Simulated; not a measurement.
# W4Hf2, PBE0: a self-consistent calculation at fixed positions

Program: an electronic-structure code (development build), plane waves with its own PAW datasets. The cell is strained, with displaced atoms. It was generated, and needn't be a real material.

## Input

Lengths are in Å, energies in eV and positions fractional. Keys for the starting density, mixing and convergence are left out.

```yaml
crystal:
  lattice:
    - [-0.082599, 3.789226, 3.846209]
    - [3.828227, -0.073622, 3.837232]
    - [3.836356, 3.788378, -0.081751]
  atoms:
    - { symbol: W, position: [0.655778, 0.590364, 0.664826] }
    - { symbol: W, position: [0.133653, 0.610397, 0.624469] }
    - { symbol: W, position: [0.619019, 0.664065, 0.094551] }
    - { symbol: W, position: [0.597221, 0.160886, 0.616825] }
    - { symbol: Hf, position: [0.028195, 0.009961, 0.014966] }
    - { symbol: Hf, position: [0.25604, 0.252428, 0.239256] }
kpoints:
  mp_grid: { grid: [2, 2, 2], shift: [0, 0, 0] }
magnetization:
  spin_polarized: false
scf:
  occupations: { method: fermi_dirac }
hamiltonian:
  pseudopotentials: { kind: paw }
  xc: pbe0
basis:
  ecutwfc: 420
```

## Result

The hybrid ran on the mesh above. Its free energy and density were then corrected to a 4×4×4 mesh, by adding the change that a PBE run showed between the two meshes.

- Free energy: -72970.8178 eV per cell, -12161.8030 eV per atom (its zero depends on the PAW datasets)
- Valence electrons: 108
- k-points at the start of the run: 8
- Spin: not polarised

Electrons near each atom are the smooth valence density's integral over a sphere (radii in Å: W 1.40, Hf 1.40). The spheres may overlap, only waves up to 11 Å⁻¹ are summed, and the values aren't ionic charges.

| Atom | Electrons |
|---|---|
| W 1 | 12.68 |
| W 2 | 12.61 |
| W 3 | 12.62 |
| W 4 | 12.59 |
| Hf 5 | 23.84 |
| Hf 6 | 23.80 |

Long-wave Fourier components of the smooth valence density, as its integral over the cell times exp(-iG·r), in electrons:

| h k l | d, Å | Re | Im |
|---|---|---|---|
| 1 0 0 | 4.492 | 5.23 | -11.2 |
| 0 0 1 | 4.491 | 10.9 | -5.89 |
| 0 1 0 | 4.479 | 4.42 | -10.4 |
| 1 1 1 | 4.366 | 6.87 | -2.22 |
| 1 1 0 | 3.881 | -2.12 | -3.51 |
| 0 1 1 | 3.872 | 2.53 | -4.27 |
| 1 0 1 | 3.825 | -4.32 | -5.04 |
| 1 0 -1 | 2.774 | 32.7 | -0.42 |
| 0 1 -1 | 2.751 | 32.7 | 7.36 |
| 1 -1 0 | 2.748 | 32.2 | -4.65 |
| 1 2 1 | 2.709 | 30.9 | -5.40 |
| 2 1 1 | 2.698 | 30.5 | -4.24 |
| 1 1 2 | 2.695 | 31.3 | -2.95 |
| 1 1 -1 | 2.360 | 16.9 | -26.1 |

This state isn't known to be the ground state.
